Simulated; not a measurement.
# Co5Ho, PBE: a self-consistent calculation at fixed positions

Program: an electronic-structure code (development build), plane waves with its own PAW datasets. The cell matches entry 1525428 of the Crystallography Open Database, at 1.034 times its volume per atom.

## Input

Lengths are in Å, energies in eV and positions fractional. Keys for the starting density, mixing and convergence are left out.

```yaml
crystal:
  lattice:
    - [4.936479, 0.0, 0.0]
    - [-2.46824, 4.275117, 0.0]
    - [0.0, 0.0, 4.051534]
  atoms:
    - { symbol: Co, position: [0.5, 0.0, 0.5] }
    - { symbol: Co, position: [0.5, 0.5, 0.5] }
    - { symbol: Co, position: [0.0, 0.5, 0.5] }
    - { symbol: Ho, position: [0.0, 0.0, 0.0] }
    - { symbol: Co, position: [0.3333, 0.6667, 0.0] }
    - { symbol: Co, position: [0.6666, 0.3333, 0.0] }
kpoints:
  mp_grid: { grid: [4, 4, 5], shift: [0.0, 0.0, 0.5] }
magnetization:
  spin_polarized: false
scf:
  occupations: { method: fermi_dirac }
  lower_state_search: "off"
hamiltonian:
  pseudopotentials: { kind: paw }
  xc: pbe
basis:
  ecutwfc: 420
```

## Result

- Free energy: -36947.2106 eV per cell, -6157.8684 eV per atom (its zero depends on the PAW datasets)
- Energy extrapolated to zero smearing: -36946.6734 eV per cell
- Valence electrons: 106
- k-points at the start of the run: 21
- Spin: not polarised

Electrons near each atom are the smooth valence density's integral over a sphere (radii in Å: Co 1.39, Ho 1.40). The spheres may overlap, only waves up to 11 Å⁻¹ are summed, and the values aren't ionic charges.

| Atom | Electrons |
|---|---|
| Co 1 | 16.88 |
| Co 2 | 16.88 |
| Co 3 | 16.88 |
| Ho 4 | 18.92 |
| Co 5 | 16.83 |
| Co 6 | 16.83 |

Long-wave Fourier components of the smooth valence density, as its integral over the cell times exp(-iG·r), in electrons:

| h k l | d, Å | Re | Im |
|---|---|---|---|
| 0 1 0 | 4.275 | -12.5 | 0.00 |
| 1 0 0 | 4.275 | -12.5 | 0.00 |
| 1 -1 0 | 4.275 | -12.5 | 0.00 |
| 0 0 1 | 4.051 | 1.86 | 0.00 |
| 0 1 1 | 2.941 | 13.4 | 0.00 |
| 0 1 -1 | 2.941 | 13.4 | 0.00 |
| 1 0 1 | 2.941 | 13.4 | 0.00 |
| 1 0 -1 | 2.941 | 13.4 | 0.00 |
| 1 -1 1 | 2.941 | 13.4 | 0.00 |
| 1 -1 -1 | 2.941 | 13.4 | 0.00 |
| 1 1 0 | 2.468 | 22.8 | 0.01 |
| 1 -2 0 | 2.468 | 22.8 | 0.01 |
| 2 -1 0 | 2.468 | 22.8 | 0.01 |
| 0 2 0 | 2.138 | 30.2 | 0.00 |

This state isn't known to be the ground state.
